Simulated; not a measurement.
# Hg6Sc2, a composed functional: a self-consistent calculation at fixed positions

Program: an electronic-structure code (development build), plane waves with its own PAW datasets. The cell is disordered. It was generated, and needn't be a real material.

## Input

Lengths are in Å, energies in eV and positions fractional. Keys for the starting density, mixing and convergence are left out.

```yaml
crystal:
  lattice:
    - [5.446114, 0.2352, 0.873776]
    - [1.054454, 5.526988, 0.207048]
    - [0.011875, -0.944171, 6.279684]
  atoms:
    - { symbol: Hg, position: [0.841088, 0.787511, 0.14305] }
    - { symbol: Hg, position: [0.042151, 0.458297, 0.767722] }
    - { symbol: Hg, position: [0.514269, 0.201116, 0.546438] }
    - { symbol: Hg, position: [0.120629, 0.060952, 0.380617] }
    - { symbol: Hg, position: [0.869877, 0.963672, 0.756789] }
    - { symbol: Hg, position: [0.523202, 0.672329, 0.462227] }
    - { symbol: Sc, position: [0.480839, 0.31162, 0.103887] }
    - { symbol: Sc, position: [0.347871, 0.821458, 0.926389] }
kpoints:
  mp_grid: { grid: [4, 4, 3], shift: [0.5, 0.0, 0.0] }
magnetization:
  spin_polarized: false
scf:
  occupations: { method: fermi_dirac }
  lower_state_search: "off"
hamiltonian:
  pseudopotentials: { kind: paw }
  xc: { exchange: r2scan, correlation: pbesol }
basis:
  ecutwfc: 500
```

## Result

- Free energy: -87339.3281 eV per cell, -10917.4160 eV per atom (its zero depends on the PAW datasets)
- Energy extrapolated to zero smearing: -87339.2319 eV per cell
- Valence electrons: 142
- k-points at the start of the run: 24
- Spin: not polarised

Electrons near each atom are the smooth valence density's integral over a sphere (radii in Å: Hg 1.40, Sc 1.40). The spheres may overlap, only waves up to 11 Å⁻¹ are summed, and the values aren't ionic charges.

| Atom | Electrons |
|---|---|
| Hg 1 | 18.74 |
| Hg 2 | 18.66 |
| Hg 3 | 18.76 |
| Hg 4 | 18.71 |
| Hg 5 | 18.80 |
| Hg 6 | 18.73 |
| Sc 7 | 9.35 |
| Sc 8 | 9.41 |

Long-wave Fourier components of the smooth valence density, as its integral over the cell times exp(-iG·r), in electrons:

| h k l | d, Å | Re | Im |
|---|---|---|---|
| 0 0 1 | 6.205 | -17.7 | 8.76 |
| 0 1 0 | 5.414 | 17.6 | 8.29 |
| 1 0 0 | 5.279 | 2.00 | 6.21 |
| 1 0 1 | 4.443 | 17.0 | 19.4 |
| 0 1 -1 | 4.422 | -14.5 | 21.3 |
| 1 1 0 | 4.374 | -4.31 | 12.0 |
| 0 1 1 | 3.806 | 2.24 | 8.25 |
| 1 0 -1 | 3.700 | 19.3 | -6.67 |
| 1 1 1 | 3.628 | -22.4 | 11.2 |
| 1 1 -1 | 3.525 | 4.43 | 20.7 |
| 1 -1 0 | 3.376 | 24.5 | -1.52 |
| 1 -1 1 | 3.269 | -27.1 | -27.4 |
| 0 0 2 | 3.103 | 0.29 | 1.96 |
| 1 0 2 | 2.919 | -23.9 | 0.62 |

This state isn't known to be the ground state.
